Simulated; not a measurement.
# BrI2NLi6, PBE: a self-consistent calculation at fixed positions

Program: an electronic-structure code (development build), plane waves with its own PAW datasets. The cell is disordered. It was generated, and needn't be a real material.

## Input

Lengths are in Å, energies in eV and positions fractional. Keys for the starting density, mixing and convergence are left out.

```yaml
crystal:
  lattice:
    - [6.169356, 0.085432, 0.675616]
    - [-0.98934, 6.170947, 2.118238]
    - [-1.626697, 0.370822, 5.474639]
  atoms:
    - { symbol: Br, position: [0.519069, 0.490691, 0.297065] }
    - { symbol: I, position: [0.584175, 0.127227, 0.19606] }
    - { symbol: I, position: [0.122391, 0.616117, 0.359889] }
    - { symbol: "N", position: [0.231788, 0.267122, 0.737016] }
    - { symbol: Li, position: [0.118677, 0.09417, 0.155284] }
    - { symbol: Li, position: [0.962976, 0.031357, 0.595481] }
    - { symbol: Li, position: [0.752451, 0.848158, 0.014907] }
    - { symbol: Li, position: [0.177342, 0.563676, 0.894659] }
    - { symbol: Li, position: [0.804953, 0.338926, 0.7472] }
    - { symbol: Li, position: [0.542784, 0.704652, 0.628212] }
kpoints:
  mp_grid: { grid: [3, 3, 4], shift: [0.5, 0.5, 0.0] }
magnetization:
  spin_polarized: false
scf:
  occupations: { method: fermi_dirac }
  lower_state_search: "off"
hamiltonian:
  pseudopotentials: { kind: paw }
  xc: pbe
basis:
  ecutwfc: 420
```

## Result

- Free energy: -19420.9195 eV per cell, -1942.0919 eV per atom (its zero depends on the PAW datasets)
- Energy extrapolated to zero smearing: -19420.8645 eV per cell
- Valence electrons: 64
- k-points at the start of the run: 19
- Spin: not polarised

Electrons near each atom are the smooth valence density's integral over a sphere (radii in Å: Br 1.40, I 1.40, N 1.02, Li 1.40). The spheres may overlap, only waves up to 11 Å⁻¹ are summed, and the values aren't ionic charges.

| Atom | Electrons |
|---|---|
| Br 1 | 6.23 |
| I 2 | 15.14 |
| I 3 | 15.11 |
| N 4 | 4.38 |
| Li 5 | 2.55 |
| Li 6 | 2.52 |
| Li 7 | 2.62 |
| Li 8 | 2.53 |
| Li 9 | 2.51 |
| Li 10 | 2.48 |

Long-wave Fourier components of the smooth valence density, as its integral over the cell times exp(-iG·r), in electrons:

| h k l | d, Å | Re | Im |
|---|---|---|---|
| 1 0 0 | 6.105 | -3.39 | -4.53 |
| 0 1 0 | 6.015 | -5.14 | -4.29 |
| 0 0 1 | 5.160 | -4.15 | -19.8 |
| 0 1 1 | 5.040 | 12.0 | -8.07 |
| 1 -1 0 | 4.354 | -13.3 | 1.70 |
| 1 0 -1 | 4.269 | -8.39 | -1.11 |
| 1 -1 -1 | 4.265 | 8.71 | -19.6 |
| 1 1 0 | 4.219 | -1.71 | 22.5 |
| 1 0 1 | 3.679 | -4.89 | 13.5 |
| 1 1 1 | 3.594 | 15.3 | -2.84 |
| 0 1 -1 | 3.315 | 6.97 | -5.52 |
| 0 2 1 | 3.220 | -20.6 | -3.83 |
| 2 0 0 | 3.053 | 3.92 | -22.8 |
| 1 1 -1 | 3.014 | -20.9 | 1.14 |

This state isn't known to be the ground state.
